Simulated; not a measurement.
# NaInO3, PBE0: a self-consistent calculation at fixed positions

Program: an electronic-structure code (development build), plane waves with its own PAW datasets. The cell is a known structure type with other elements put in, at an estimated volume. It was generated, and needn't be a real material.

## Input

Lengths are in Å, energies in eV and positions fractional. Keys for the starting density, mixing and convergence are left out.

```yaml
crystal:
  lattice:
    - [3.665675, 0.0, 0.0]
    - [0.0, 3.665675, 0.0]
    - [0.0, 0.0, 3.665675]
  atoms:
    - { symbol: Na, position: [0.5, 0.5, 0.5] }
    - { symbol: In, position: [0.0, 0.0, 0.0] }
    - { symbol: O, position: [0.0, 0.0, 0.5] }
    - { symbol: O, position: [0.5, 0.0, 0.0] }
    - { symbol: O, position: [0.0, 0.5, 0.0] }
kpoints:
  mp_grid: { grid: [3, 3, 3], shift: [0, 0, 0] }
magnetization:
  spin_polarized: false
scf:
  occupations: { method: fermi_dirac }
hamiltonian:
  pseudopotentials: { kind: paw }
  xc: pbe0
basis:
  ecutwfc: 420
```

## Result

The hybrid ran on the mesh above. Its free energy and density were then corrected to a 5×5×5 mesh, by adding the change that a PBE run showed between the two meshes.

- Free energy: -8780.9078 eV per cell, -1756.1816 eV per atom (its zero depends on the PAW datasets)
- Valence electrons: 40
- k-points at the start of the run: 4
- Spin: not polarised

Electrons near each atom are the smooth valence density's integral over a sphere (radii in Å: Na 1.40, In 1.40, O 0.95). The spheres may overlap, only waves up to 11 Å⁻¹ are summed, and the values aren't ionic charges.

| Atom | Electrons |
|---|---|
| Na 1 | 8.36 |
| In 2 | 13.94 |
| O 3 | 5.86 |
| O 4 | 5.86 |
| O 5 | 5.86 |

Long-wave Fourier components of the smooth valence density, as its integral over the cell times exp(-iG·r), in electrons:

| h k l | d, Å | Re | Im |
|---|---|---|---|
| 0 0 1 | 3.666 | 6.43 | 0.00 |
| 0 1 0 | 3.666 | 6.43 | 0.00 |
| 1 0 0 | 3.666 | 6.43 | 0.00 |
| 0 1 1 | 2.592 | 8.64 | 0.00 |
| 0 1 -1 | 2.592 | 8.64 | 0.00 |
| 1 0 1 | 2.592 | 8.64 | 0.00 |
| 1 0 -1 | 2.592 | 8.64 | 0.00 |
| 1 1 0 | 2.592 | 8.64 | 0.00 |
| 1 -1 0 | 2.592 | 8.64 | 0.00 |
| 1 1 1 | 2.116 | -10.2 | 0.00 |
| 1 1 -1 | 2.116 | -10.2 | 0.00 |
| 1 -1 1 | 2.116 | -10.2 | 0.00 |
| 1 -1 -1 | 2.116 | -10.2 | 0.00 |
| 0 0 2 | 1.833 | 17.3 | 0.00 |

This state isn't known to be the ground state.
